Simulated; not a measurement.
# Sr4Sn2S8, a composed functional: a self-consistent calculation at fixed positions

Program: an electronic-structure code (development build), plane waves with its own PAW datasets. The cell is strained, with displaced atoms. It was generated, and needn't be a real material.

## Input

Lengths are in Å, energies in eV and positions fractional. Keys for the starting density, mixing and convergence are left out.

```yaml
crystal:
  lattice:
    - [-10.066183, 0.118899, -0.045979]
    - [0.07813, -5.098822, 3.648738]
    - [-0.04475, 5.086476, 3.631162]
  atoms:
    - { symbol: Sr, position: [0.014626, 0.206595, 0.19669] }
    - { symbol: Sr, position: [0.502278, 0.216208, 0.234279] }
    - { symbol: Sr, position: [0.773646, 0.481761, 0.860077] }
    - { symbol: Sr, position: [0.268435, 0.85648, 0.434631] }
    - { symbol: Sn, position: [0.764044, 0.907968, 0.4512] }
    - { symbol: Sn, position: [0.251759, 0.426477, 0.890825] }
    - { symbol: S, position: [0.932071, 0.097871, 0.620927] }
    - { symbol: S, position: [0.065908, 0.645425, 0.072506] }
    - { symbol: S, position: [0.556423, 0.092317, 0.640197] }
    - { symbol: S, position: [0.432368, 0.657118, 0.112118] }
    - { symbol: S, position: [0.754389, 0.539217, 0.394979] }
    - { symbol: S, position: [0.234329, 0.420056, 0.511721] }
    - { symbol: S, position: [0.762484, 0.975349, 0.080688] }
    - { symbol: S, position: [0.256003, 0.067659, 0.941512] }
kpoints:
  mp_grid: { grid: [2, 3, 3], shift: [0.0, 0.5, 0.0] }
magnetization:
  spin_polarized: false
scf:
  occupations: { method: fermi_dirac }
  lower_state_search: "off"
hamiltonian:
  pseudopotentials: { kind: paw }
  xc: { exchange: { pbe: 0.74, rpw86: 0.26 }, correlation: pbesol }
basis:
  ecutwfc: 420
```

## Result

- Free energy: -33623.6354 eV per cell, -2401.6882 eV per atom (its zero depends on the PAW datasets)
- Energy extrapolated to zero smearing: -33623.6354 eV per cell
- Valence electrons: 116
- k-points at the start of the run: 10
- Spin: not polarised

Electrons near each atom are the smooth valence density's integral over a sphere (radii in Å: Sr 1.40, Sn 1.40, S 1.32). The spheres may overlap, only waves up to 11 Å⁻¹ are summed, and the values aren't ionic charges.

| Atom | Electrons |
|---|---|
| Sr 1 | 8.05 |
| Sr 2 | 8.00 |
| Sr 3 | 7.99 |
| Sr 4 | 8.09 |
| Sn 5 | 12.71 |
| Sn 6 | 12.46 |
| S 7 | 5.58 |
| S 8 | 5.36 |
| S 9 | 5.31 |
| S 10 | 5.39 |
| S 11 | 5.48 |
| S 12 | 5.40 |
| S 13 | 5.38 |
| S 14 | 5.39 |

Long-wave Fourier components of the smooth valence density, as its integral over the cell times exp(-iG·r), in electrons:

| h k l | d, Å | Re | Im |
|---|---|---|---|
| 1 0 0 | 10.064 | 2.05 | -1.07 |
| 0 1 0 | 5.931 | 2.91 | -8.54 |
| 0 0 1 | 5.913 | 0.62 | -9.71 |
| 1 -1 0 | 5.158 | 4.98 | 13.1 |
| 1 0 1 | 5.112 | 5.98 | -11.9 |
| 0 1 -1 | 5.091 | -22.6 | 1.15 |
| 1 0 -1 | 5.084 | -2.04 | -14.5 |
| 1 1 0 | 5.063 | -7.02 | 12.3 |
| 2 0 0 | 5.032 | -27.0 | 5.34 |
| 1 -1 1 | 4.588 | 0.78 | -1.12 |
| 1 1 -1 | 4.500 | -0.69 | 1.59 |
| 2 -1 0 | 3.878 | 9.97 | 15.0 |
| 2 0 1 | 3.844 | 5.57 | -14.4 |
| 2 0 -1 | 3.820 | 6.77 | 11.4 |

This state isn't known to be the ground state.
